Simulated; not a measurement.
# Rb2PbCl6, a composed functional: a self-consistent calculation at fixed positions

Program: an electronic-structure code (development build), plane waves with its own PAW datasets. The cell is a known structure type with other elements put in, at an estimated volume, with no exact symmetry. It was generated, and needn't be a real material.

## Input

Lengths are in Å, energies in eV and positions fractional. Keys for the starting density, mixing and convergence are left out.

```yaml
crystal:
  lattice:
    - [0.07187246, 5.12985552, 5.14651716]
    - [5.14740745, 0.10536191, 5.11302771]
    - [5.15531629, 5.10427491, 0.09745307]
  atoms:
    - { symbol: Rb, position: [0.251669, 0.244265, 0.256355] }
    - { symbol: Rb, position: [0.749872, 0.747969, 0.752501] }
    - { symbol: Pb, position: [0.003986, 0.011783, 0.99376] }
    - { symbol: Cl, position: [0.751942, 0.238285, 0.241067] }
    - { symbol: Cl, position: [0.244221, 0.75412, 0.246274] }
    - { symbol: Cl, position: [0.227995, 0.759465, 0.766538] }
    - { symbol: Cl, position: [0.754968, 0.237742, 0.770839] }
    - { symbol: Cl, position: [0.234789, 0.236238, 0.766459] }
    - { symbol: Cl, position: [0.757539, 0.76348, 0.234651] }
kpoints:
  mp_grid: { grid: [3, 3, 3], shift: [0.0, 0.5, 0.0] }
magnetization:
  spin_polarized: false
scf:
  occupations: { method: gaussian, width: 0.1307 }
  lower_state_search: "off"
hamiltonian:
  pseudopotentials: { kind: paw }
  xc: { exchange: { b88: 0.51, slater: 0.49 }, correlation: pbe }
basis:
  ecutwfc: 420
```

## Result

- Free energy: -24485.7932 eV per cell, -2720.6437 eV per atom (its zero depends on the PAW datasets)
- Energy extrapolated to zero smearing: -24485.7932 eV per cell
- Valence electrons: 74
- k-points at the start of the run: 14
- Spin: not polarised

Electrons near each atom are the smooth valence density's integral over a sphere (radii in Å: Rb 1.40, Pb 1.40, Cl 1.28). The spheres may overlap, only waves up to 11 Å⁻¹ are summed, and the values aren't ionic charges.

| Atom | Electrons |
|---|---|
| Rb 1 | 7.43 |
| Rb 2 | 7.43 |
| Pb 3 | 12.27 |
| Cl 4 | 6.21 |
| Cl 5 | 6.18 |
| Cl 6 | 6.20 |
| Cl 7 | 6.23 |
| Cl 8 | 6.26 |
| Cl 9 | 6.18 |

Long-wave Fourier components of the smooth valence density, as the integral over the cell of the density times exp(-iG·r), in electrons:

| h k l | d, Å | Re | Im |
|---|---|---|---|
| 1 1 1 | 5.980 | 13.8 | -0.58 |
| 1 0 0 | 5.869 | 13.4 | -0.16 |
| 0 0 1 | 5.829 | 14.2 | 0.30 |
| 0 1 0 | 5.816 | 13.9 | -0.72 |
| 0 1 1 | 5.115 | 8.87 | -0.49 |
| 1 1 0 | 5.080 | 8.83 | -0.51 |
| 1 0 1 | 5.063 | 8.80 | 1.81 |
| 2 1 1 | 3.633 | 10.2 | -0.13 |
| 1 2 1 | 3.626 | 10.2 | -1.68 |
| 1 1 2 | 3.626 | 10.3 | 0.10 |
| 1 0 -1 | 3.582 | 10.3 | -0.83 |
| 1 -1 0 | 3.571 | 10.1 | 0.04 |
| 0 1 -1 | 3.541 | 10.1 | -0.90 |
| 1 2 2 | 3.111 | 6.90 | -0.81 |

This state isn't known to be the ground state.
